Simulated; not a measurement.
# Ca2Al4, a composed functional: a self-consistent calculation at fixed positions

Program: an electronic-structure code (development build), plane waves with its own PAW datasets. The cell matches entry 1010450 of the Crystallography Open Database, at 1.016 times its volume per atom.

## Input

Lengths are in Å, energies in eV and positions fractional. Keys for the starting density, mixing and convergence are left out.

```yaml
crystal:
  lattice:
    - [0.0, 4.031416, 4.031416]
    - [4.031416, 0.0, 4.031416]
    - [4.031416, 4.031416, 0.0]
  atoms:
    - { symbol: Ca, position: [0.125, 0.125, 0.125] }
    - { symbol: Ca, position: [0.875, 0.875, 0.875] }
    - { symbol: Al, position: [0.5, 0.5, 0.5] }
    - { symbol: Al, position: [0.0, 0.5, 0.5] }
    - { symbol: Al, position: [0.5, 0.5, 0.0] }
    - { symbol: Al, position: [0.5, 0.0, 0.5] }
kpoints:
  mp_grid: { grid: [2, 2, 2], shift: [0, 0, 0] }
magnetization:
  spin_polarized: false
scf:
  occupations: { method: fermi_dirac }
hamiltonian:
  pseudopotentials: { kind: paw }
  xc:
    exchange: pbe
    correlation: pbe
    exx: { coeff: 0.398, omega: 0.117 }
basis:
  ecutwfc: 420
```

## Result

The hybrid ran on the mesh above. Its free energy and density were then corrected to a 4×4×4 mesh, by adding the change that a PBE run showed between the two meshes.

- Free energy: -5790.3641 eV per cell, -965.0607 eV per atom (its zero depends on the PAW datasets)
- Valence electrons: 32
- k-points at the start of the run: 3
- Spin: not polarised

Electrons near each atom are the smooth valence density's integral over a sphere (radii in Å: Ca 1.40, Al 1.40). The spheres may overlap, only waves up to 11 Å⁻¹ are summed, and the values aren't ionic charges.

| Atom | Electrons |
|---|---|
| Ca 1 | 8.44 |
| Ca 2 | 8.44 |
| Al 3 | 1.99 |
| Al 4 | 1.99 |
| Al 5 | 1.99 |
| Al 6 | 1.99 |

Long-wave Fourier components of the smooth valence density, as its integral over the cell times exp(-iG·r), in electrons:

| h k l | d, Å | Re | Im |
|---|---|---|---|
| 0 0 1 | 4.655 | 7.45 | 0.00 |
| 0 1 0 | 4.655 | 7.45 | 0.00 |
| 1 0 0 | 4.655 | 7.45 | 0.00 |
| 1 1 1 | 4.655 | -7.45 | 0.00 |
| 0 1 -1 | 2.851 | 10.6 | 0.00 |
| 1 0 -1 | 2.851 | 10.6 | 0.00 |
| 1 1 2 | 2.851 | -10.6 | 0.00 |
| 1 2 1 | 2.851 | -10.6 | 0.00 |
| 1 -1 0 | 2.851 | 10.6 | 0.00 |
| 2 1 1 | 2.851 | -10.6 | 0.00 |
| 0 1 2 | 2.431 | -6.56 | 0.00 |
| 0 2 1 | 2.431 | -6.56 | 0.00 |
| 1 0 2 | 2.431 | -6.56 | 0.00 |
| 1 1 -1 | 2.431 | 6.56 | 0.00 |

This state isn't known to be the ground state.
